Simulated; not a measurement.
# RuZr, r2SCAN: a self-consistent calculation at fixed positions

Program: an electronic-structure code (development build), plane waves with its own PAW datasets. The cell is strained, with displaced atoms. It was generated, and needn't be a real material.

## Input

Lengths are in Å, energies in eV and positions fractional. Keys for the starting density, mixing and convergence are left out.

```yaml
crystal:
  lattice:
    - [3.150382, -0.014419, 0.021456]
    - [-0.014419, 3.055458, 0.001531]
    - [0.021456, 0.001531, 3.255576]
  atoms:
    - { symbol: Ru, position: [0.003129, 0.971144, 0.944041] }
    - { symbol: Zr, position: [0.515607, 0.443659, 0.532321] }
kpoints:
  mp_grid: { grid: [6, 6, 6], shift: [0.0, 0.5, 0.0] }
magnetization:
  spin_polarized: false
scf:
  occupations: { method: fermi_dirac }
  lower_state_search: "off"
hamiltonian:
  pseudopotentials: { kind: paw }
  xc: r2scan
basis:
  ecutwfc: 500
```

## Result

- Free energy: -10086.4714 eV per cell, -5043.2357 eV per atom (its zero depends on the PAW datasets)
- Energy extrapolated to zero smearing: -10086.4565 eV per cell
- Valence electrons: 28
- k-points at the start of the run: 108
- Spin: not polarised

Electrons near each atom are the smooth valence density's integral over a sphere (radii in Å: Ru 1.40, Zr 1.40). The spheres may overlap, only waves up to 11 Å⁻¹ are summed, and the values aren't ionic charges.

| Atom | Electrons |
|---|---|
| Ru 1 | 15.57 |
| Zr 2 | 10.51 |

Long-wave Fourier components of the smooth valence density, as the integral over the cell of the density times exp(-iG·r), in electrons:

| h k l | d, Å | Re | Im |
|---|---|---|---|
| 0 0 1 | 3.255 | 3.41 | 4.96 |
| 1 0 0 | 3.150 | 3.91 | 0.42 |
| 0 1 0 | 3.055 | 4.01 | -0.34 |
| 1 0 1 | 2.279 | 10.5 | 1.12 |
| 1 0 -1 | 2.249 | 10.3 | -2.11 |
| 0 1 1 | 2.229 | 9.68 | 4.06 |
| 0 1 -1 | 2.227 | 9.96 | 0.85 |
| 1 -1 0 | 2.204 | 9.96 | -2.98 |
| 1 1 0 | 2.183 | 10.1 | 2.00 |
| 1 -1 1 | 1.832 | 2.71 | 2.30 |
| 1 1 1 | 1.822 | 1.61 | 2.20 |
| 1 -1 -1 | 1.817 | 1.59 | -1.87 |
| 1 1 -1 | 1.805 | 2.36 | -1.98 |
| 0 0 2 | 1.628 | 4.60 | 1.70 |

This state isn't known to be the ground state.
